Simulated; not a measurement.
# Fe2Cr2O6, PBE +U: a self-consistent calculation at fixed positions

Program: an electronic-structure code (development build), plane waves with its own PAW datasets. The cell is a known structure type with other elements put in, at an estimated volume. It was generated, and needn't be a real material.

## Input

Lengths are in Å, energies in eV and positions fractional. Keys for the starting density, mixing and convergence are left out.

```yaml
crystal:
  lattice:
    - [3.41760963, 0.0, 3.41760963]
    - [0.0, 3.41760963, 0.0]
    - [3.41760963, 0.0, -3.41760963]
  atoms:
    - { symbol: Fe, position: [0.0, 0.0, 0.0] }
    - { symbol: Fe, position: [0.5, 0.0, 0.5] }
    - { symbol: Cr, position: [0.0, 0.5, 0.5] }
    - { symbol: Cr, position: [0.5, 0.5, 0.0] }
    - { symbol: O, position: [0.25, 0.0, 0.75] }
    - { symbol: O, position: [0.75, 0.0, 0.25] }
    - { symbol: O, position: [0.25, 0.0, 0.25] }
    - { symbol: O, position: [0.75, 0.0, 0.75] }
    - { symbol: O, position: [0.0, 0.5, 0.0] }
    - { symbol: O, position: [0.5, 0.5, 0.5] }
kpoints:
  mp_grid: { grid: [4, 5, 4], shift: [0.5, 0.0, 0.5] }
magnetization:
  spin_polarized: true
scf:
  occupations: { method: fermi_dirac, width: 0.1476 }
hamiltonian:
  pseudopotentials: { kind: paw }
  xc: pbe
  hubbard:
    projectors: all-electron-ortho-atomic
    sites:
      - { species: Cr, l: d, u_eff: 5.5 }
      - { species: Fe, l: d, u_eff: 2.31 }
      - { species: O, l: p, u_eff: 6.16 }
basis:
  ecutwfc: 420
```

## Result

- Free energy: -19088.9239 eV per cell, -1908.8924 eV per atom (its zero depends on the PAW datasets)
- Energy extrapolated to zero smearing: -19088.8361 eV per cell
- Valence electrons: 96
- k-points at the start of the run: 40 (the crystal's symmetry wasn't imposed)
- Spin: collinear
- Total spin moment of the cell: about 3.1 μB

Electrons near each atom are the smooth valence density's integral over a sphere (radii in Å: Fe 1.40, Cr 1.40, O 0.95). The spheres may overlap, only waves up to 11 Å⁻¹ are summed, and the values aren't ionic charges. The spin moments are the program's own, from other spheres that don't overlap.

| Atom | Electrons | Spin moment, μB |
|---|---|---|
| Fe 1 | 19.92 | -1.88 |
| Fe 2 | 19.92 | -1.88 |
| Cr 3 | 12.74 | 3.51 |
| Cr 4 | 12.74 | 3.51 |
| O 5 | 6.03 | -0.06 |
| O 6 | 6.03 | -0.06 |
| O 7 | 6.03 | -0.06 |
| O 8 | 6.03 | -0.06 |
| O 9 | 6.04 | -0.05 |
| O 10 | 6.04 | -0.05 |

Long-wave Fourier components of the smooth valence density, as the integral over the cell of the density times exp(-iG·r), in electrons:

| h k l | d, Å | Re | Im |
|---|---|---|---|
| 0 1 0 | 3.418 | 13.7 | 0.00 |
| 1 0 1 | 3.418 | 13.7 | 0.00 |
| 1 0 -1 | 3.418 | 13.7 | 0.00 |
| 1 1 0 | 2.791 | 0.17 | 0.00 |
| 1 -1 0 | 2.791 | -0.17 | 0.00 |
| 0 0 2 | 2.417 | 27.5 | 0.00 |
| 1 1 1 | 2.417 | 27.6 | 0.00 |
| 1 1 -1 | 2.417 | 27.6 | 0.00 |
| 1 -1 1 | 2.417 | 27.6 | 0.00 |
| 1 -1 -1 | 2.417 | 27.6 | 0.00 |
| 2 0 0 | 2.417 | 27.8 | 0.00 |
| 0 1 2 | 1.973 | -15.0 | 0.00 |
| 0 1 -2 | 1.973 | -15.0 | 0.00 |
| 2 1 0 | 1.973 | -15.2 | 0.00 |

This state isn't known to be the ground state.
